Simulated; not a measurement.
# BiEr, PBE: a self-consistent calculation at fixed positions

Program: an electronic-structure code (development build), plane waves with its own PAW datasets. The cell matches entry 1539423 of the Crystallography Open Database, at 0.976 times its volume per atom.

## Input

Lengths are in Å, energies in eV and positions fractional. Keys for the starting density, mixing and convergence are left out.

```yaml
crystal:
  lattice:
    - [0.0, 3.06768, 3.06768]
    - [3.06768, 0.0, 3.06768]
    - [3.06768, 3.06768, 0.0]
  atoms:
    - { symbol: Bi, position: [0.0, 0.0, 0.0] }
    - { symbol: Er, position: [0.5, 0.5, 0.5] }
kpoints:
  mp_grid: { grid: [5, 5, 5], shift: [0.0, 0.0, 0.0] }
magnetization:
  spin_polarized: false
scf:
  occupations: { method: fermi_dirac }
  lower_state_search: "off"
hamiltonian:
  pseudopotentials: { kind: paw }
  xc: pbe
basis:
  ecutwfc: 420
```

## Result

- Free energy: -24484.0346 eV per cell, -12242.0173 eV per atom (its zero depends on the PAW datasets)
- Energy extrapolated to zero smearing: -24483.7620 eV per cell
- Valence electrons: 37
- k-points at the start of the run: 10
- Spin: not polarised

Electrons near each atom are the smooth valence density's integral over a sphere (radii in Å: Bi 1.40, Er 1.40). The spheres may overlap, only waves up to 11 Å⁻¹ are summed, and the values aren't ionic charges.

| Atom | Electrons |
|---|---|
| Bi 1 | 13.09 |
| Er 2 | 20.03 |

Long-wave Fourier components of the smooth valence density, as its integral over the cell times exp(-iG·r), in electrons:

| h k l | d, Å | Re | Im |
|---|---|---|---|
| 0 0 1 | 3.542 | -6.66 | 0.00 |
| 0 1 0 | 3.542 | -6.66 | 0.00 |
| 1 0 0 | 3.542 | -6.66 | 0.00 |
| 1 1 1 | 3.542 | -6.66 | 0.00 |
| 0 1 1 | 3.068 | 22.8 | 0.00 |
| 1 0 1 | 3.068 | 22.8 | 0.00 |
| 1 1 0 | 3.068 | 22.8 | 0.00 |
| 0 1 -1 | 2.169 | 16.2 | 0.00 |
| 1 0 -1 | 2.169 | 16.2 | 0.00 |
| 1 1 2 | 2.169 | 16.2 | 0.00 |
| 1 2 1 | 2.169 | 16.2 | 0.00 |
| 1 -1 0 | 2.169 | 16.2 | 0.00 |
| 2 1 1 | 2.169 | 16.2 | 0.00 |
| 1 1 -1 | 1.850 | -5.70 | 0.00 |

This state isn't known to be the ground state.
